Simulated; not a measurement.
# Cl2Ag5SeS3P, PBE: a self-consistent calculation at fixed positions

Program: an electronic-structure code (development build), plane waves with its own PAW datasets. The cell is a crystal's, with a point defect. It was generated, and needn't be a real material.

## Input

Lengths are in Å, energies in eV and positions fractional. Keys for the starting density, mixing and convergence are left out.

```yaml
crystal:
  lattice:
    - [-7.521263, -0.131421, -0.098267]
    - [0.083001, -0.097378, 6.299248]
    - [0.140328, 5.754114, 3.062928]
  atoms:
    - { symbol: Cl, position: [0.498105, 0.288391, 0.642526] }
    - { symbol: Cl, position: [0.500928, 0.93154, 0.349579] }
    - { symbol: Ag, position: [0.776331, 0.664602, 0.395807] }
    - { symbol: Ag, position: [0.226063, 0.070679, 0.62017] }
    - { symbol: Ag, position: [0.219031, 0.662985, 0.414019] }
    - { symbol: Ag, position: [0.783728, 0.048787, 0.614482] }
    - { symbol: Se, position: [0.999037, 0.085562, 0.295231] }
    - { symbol: S, position: [0.011802, 0.396407, 0.70841] }
    - { symbol: Ag, position: [0.493037, 0.389829, 0.993433] }
    - { symbol: S, position: [0.774153, 0.641984, 0.004827] }
    - { symbol: S, position: [0.237112, 0.666198, 0.013421] }
    - { symbol: P, position: [0.005048, 0.470733, 0.001973] }
kpoints:
  mp_grid: { grid: [3, 3, 3], shift: [0.5, 0.5, 0.0] }
magnetization:
  spin_polarized: false
scf:
  occupations: { method: fermi_dirac }
  lower_state_search: "off"
hamiltonian:
  pseudopotentials: { kind: paw }
  xc: pbe
basis:
  ecutwfc: 420
```

## Result

- Free energy: -49045.7547 eV per cell, -4087.1462 eV per atom (its zero depends on the PAW datasets)
- Energy extrapolated to zero smearing: -49045.7545 eV per cell
- Valence electrons: 148
- k-points at the start of the run: 14
- Spin: not polarised

Electrons near each atom are the smooth valence density's integral over a sphere (radii in Å: Cl 1.28, Ag 1.40, Se 1.40, S 1.32, P 1.39). The spheres may overlap, only waves up to 11 Å⁻¹ are summed, and the values aren't ionic charges.

| Atom | Electrons |
|---|---|
| Cl 1 | 6.22 |
| Cl 2 | 6.19 |
| Ag 3 | 17.92 |
| Ag 4 | 17.98 |
| Ag 5 | 17.98 |
| Ag 6 | 17.92 |
| Se 7 | 15.06 |
| S 8 | 5.35 |
| Ag 9 | 17.88 |
| S 10 | 5.42 |
| S 11 | 5.35 |
| P 12 | 5.05 |

Long-wave Fourier components of the smooth valence density, as its integral over the cell times exp(-iG·r), in electrons:

| h k l | d, Å | Re | Im |
|---|---|---|---|
| 1 0 0 | 7.516 | 7.94 | -1.39 |
| 0 0 1 | 5.798 | -34.9 | -5.38 |
| 0 1 0 | 5.606 | 4.34 | -0.46 |
| 0 1 1 | 5.462 | -7.64 | -3.63 |
| 1 0 -1 | 4.671 | -21.3 | 8.63 |
| 1 0 1 | 4.515 | -16.6 | -8.64 |
| 1 -1 0 | 4.509 | 18.0 | -5.41 |
| 1 -1 -1 | 4.505 | 0.73 | -6.81 |
| 1 1 0 | 4.479 | 13.0 | 7.77 |
| 1 1 1 | 4.337 | 0.47 | 2.74 |
| 2 0 0 | 3.758 | -19.3 | 2.16 |
| 0 1 -1 | 3.341 | -47.5 | -21.2 |
| 0 1 2 | 3.249 | -57.6 | -16.9 |
| 2 0 -1 | 3.205 | 40.1 | 11.2 |

This state isn't known to be the ground state.
